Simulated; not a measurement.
# Nb5Sr2O9, PBE: a self-consistent calculation at fixed positions

Program: an electronic-structure code (development build), plane waves with its own PAW datasets. The cell is strained, with displaced atoms. It was generated, and needn't be a real material.

## Input

Lengths are in Å, energies in eV and positions fractional. Keys for the starting density, mixing and convergence are left out.

```yaml
crystal:
  lattice:
    - [4.066699, 0.024507, 0.012753]
    - [0.024507, 4.077693, -0.009144]
    - [0.037093, -0.026596, 11.868191]
  atoms:
    - { symbol: Nb, position: [0.002098, 0.497382, 0.494338] }
    - { symbol: Nb, position: [0.49907, 0.022885, 0.508339] }
    - { symbol: Nb, position: [0.493111, 0.481586, 0.334279] }
    - { symbol: Nb, position: [0.507459, 0.456919, 0.657618] }
    - { symbol: Nb, position: [0.505251, 0.468106, 0.991653] }
    - { symbol: Sr, position: [0.005072, 0.007998, 0.172877] }
    - { symbol: Sr, position: [0.008891, 0.997567, 0.828352] }
    - { symbol: O, position: [0.003701, 0.014645, 0.501199] }
    - { symbol: O, position: [0.987148, 0.489782, 0.325551] }
    - { symbol: O, position: [0.482062, 0.991789, 0.321606] }
    - { symbol: O, position: [0.006353, 0.518105, 0.688701] }
    - { symbol: O, position: [0.5049, 0.990371, 0.688459] }
    - { symbol: O, position: [0.506434, 0.489969, 0.159975] }
    - { symbol: O, position: [0.498124, 0.526979, 0.842763] }
    - { symbol: O, position: [0.00669, 0.504365, 0.98305] }
    - { symbol: O, position: [0.475361, 0.998536, 0.998231] }
kpoints:
  mp_grid: { grid: [5, 5, 2], shift: [0.5, 0.5, 0.0] }
magnetization:
  spin_polarized: false
scf:
  occupations: { method: fermi_dirac }
  lower_state_search: "off"
hamiltonian:
  pseudopotentials: { kind: paw }
  xc: pbe
basis:
  ecutwfc: 420
```

## Result

- Free energy: -34973.0701 eV per cell, -2185.8169 eV per atom (its zero depends on the PAW datasets)
- Energy extrapolated to zero smearing: -34973.0060 eV per cell
- Valence electrons: 139
- k-points at the start of the run: 26
- Spin: not polarised

Electrons near each atom are the smooth valence density's integral over a sphere (radii in Å: Nb 1.40, Sr 1.40, O 0.95). The spheres may overlap, only waves up to 11 Å⁻¹ are summed, and the values aren't ionic charges.

| Atom | Electrons |
|---|---|
| Nb 1 | 12.09 |
| Nb 2 | 12.06 |
| Nb 3 | 12.04 |
| Nb 4 | 12.00 |
| Nb 5 | 12.39 |
| Sr 6 | 8.01 |
| Sr 7 | 8.06 |
| O 8 | 5.90 |
| O 9 | 5.84 |
| O 10 | 5.78 |
| O 11 | 5.74 |
| O 12 | 5.80 |
| O 13 | 5.75 |
| O 14 | 5.84 |
| O 15 | 5.74 |
| O 16 | 5.76 |

Long-wave Fourier components of the smooth valence density, as its integral over the cell times exp(-iG·r), in electrons:

| h k l | d, Å | Re | Im |
|---|---|---|---|
| 0 0 1 | 11.868 | -14.1 | 1.56 |
| 0 0 2 | 5.934 | 11.2 | 2.78 |
| 0 1 0 | 4.077 | -19.0 | -5.74 |
| 1 0 0 | 4.066 | -19.4 | -1.62 |
| 0 0 3 | 3.956 | 10.1 | 3.20 |
| 0 1 -1 | 3.862 | -2.77 | 1.71 |
| 1 0 1 | 3.854 | -4.51 | -0.86 |
| 0 1 1 | 3.851 | -4.85 | 2.43 |
| 1 0 -1 | 3.840 | -3.72 | -0.29 |
| 0 1 -2 | 3.368 | 3.28 | 0.59 |
| 1 0 2 | 3.364 | 2.93 | 1.34 |
| 0 1 2 | 3.353 | -0.28 | -5.52 |
| 1 0 -2 | 3.345 | 0.78 | -2.53 |
| 0 0 4 | 2.967 | 13.4 | 2.61 |

This state isn't known to be the ground state.
